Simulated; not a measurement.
# Au2Mo, a composed functional: a self-consistent calculation at fixed positions

Program: an electronic-structure code (development build), plane waves with its own PAW datasets. The cell is a known structure type with other elements put in, then strained and with its atoms displaced. It was generated, and needn't be a real material.

## Input

Lengths are in Å, energies in eV and positions fractional. Keys for the starting density, mixing and convergence are left out.

```yaml
crystal:
  lattice:
    - [-0.165303, 3.009272, 3.003151]
    - [2.808654, -0.197168, 3.035016]
    - [2.643467, 2.875951, -0.031982]
  atoms:
    - { symbol: Au, position: [0.227853, 0.311152, 0.165606] }
    - { symbol: Au, position: [0.71765, 0.751774, 0.753239] }
    - { symbol: Mo, position: [0.01065, 0.023147, 0.978207] }
kpoints:
  mp_grid: { grid: [5, 5, 6], shift: [0.0, 0.5, 0.0] }
magnetization:
  spin_polarized: false
scf:
  occupations: { method: fermi_dirac }
  lower_state_search: "off"
hamiltonian:
  pseudopotentials: { kind: paw }
  xc: { exchange: { pbe: 0.43, rpbe: 0.57 }, correlation: pbe }
basis:
  ecutwfc: 420
```

## Result

- Free energy: -31271.1567 eV per cell, -10423.7189 eV per atom (its zero depends on the PAW datasets)
- Energy extrapolated to zero smearing: -31271.1172 eV per cell
- Valence electrons: 52
- k-points at the start of the run: 76
- Spin: not polarised

Electrons near each atom are the smooth valence density's integral over a sphere (radii in Å: Au 1.40, Mo 1.40). The spheres may overlap, only waves up to 11 Å⁻¹ are summed, and the values aren't ionic charges.

| Atom | Electrons |
|---|---|
| Au 1 | 18.32 |
| Au 2 | 18.23 |
| Mo 3 | 13.15 |

Long-wave Fourier components of the smooth valence density, as its integral over the cell times exp(-iG·r), in electrons:

| h k l | d, Å | Re | Im |
|---|---|---|---|
| 0 1 0 | 3.564 | 4.07 | -0.32 |
| 1 0 0 | 3.518 | 8.04 | -0.74 |
| 0 0 1 | 3.299 | 14.9 | 2.88 |
| 1 1 1 | 3.255 | 6.88 | -0.98 |
| 1 1 0 | 3.035 | -15.4 | -1.07 |
| 1 0 1 | 3.026 | -13.0 | -8.92 |
| 0 1 1 | 2.796 | -14.6 | -1.31 |
| 1 -1 0 | 2.179 | 19.9 | 6.13 |
| 0 1 -1 | 2.166 | 17.7 | -7.63 |
| 2 1 1 | 2.120 | 19.0 | 5.33 |
| 1 0 -1 | 2.058 | 18.5 | -2.10 |
| 1 2 1 | 2.054 | 19.0 | -0.55 |
| 1 1 2 | 1.947 | 15.4 | 6.15 |
| 1 -1 1 | 1.885 | 8.05 | 3.89 |

This state isn't known to be the ground state.
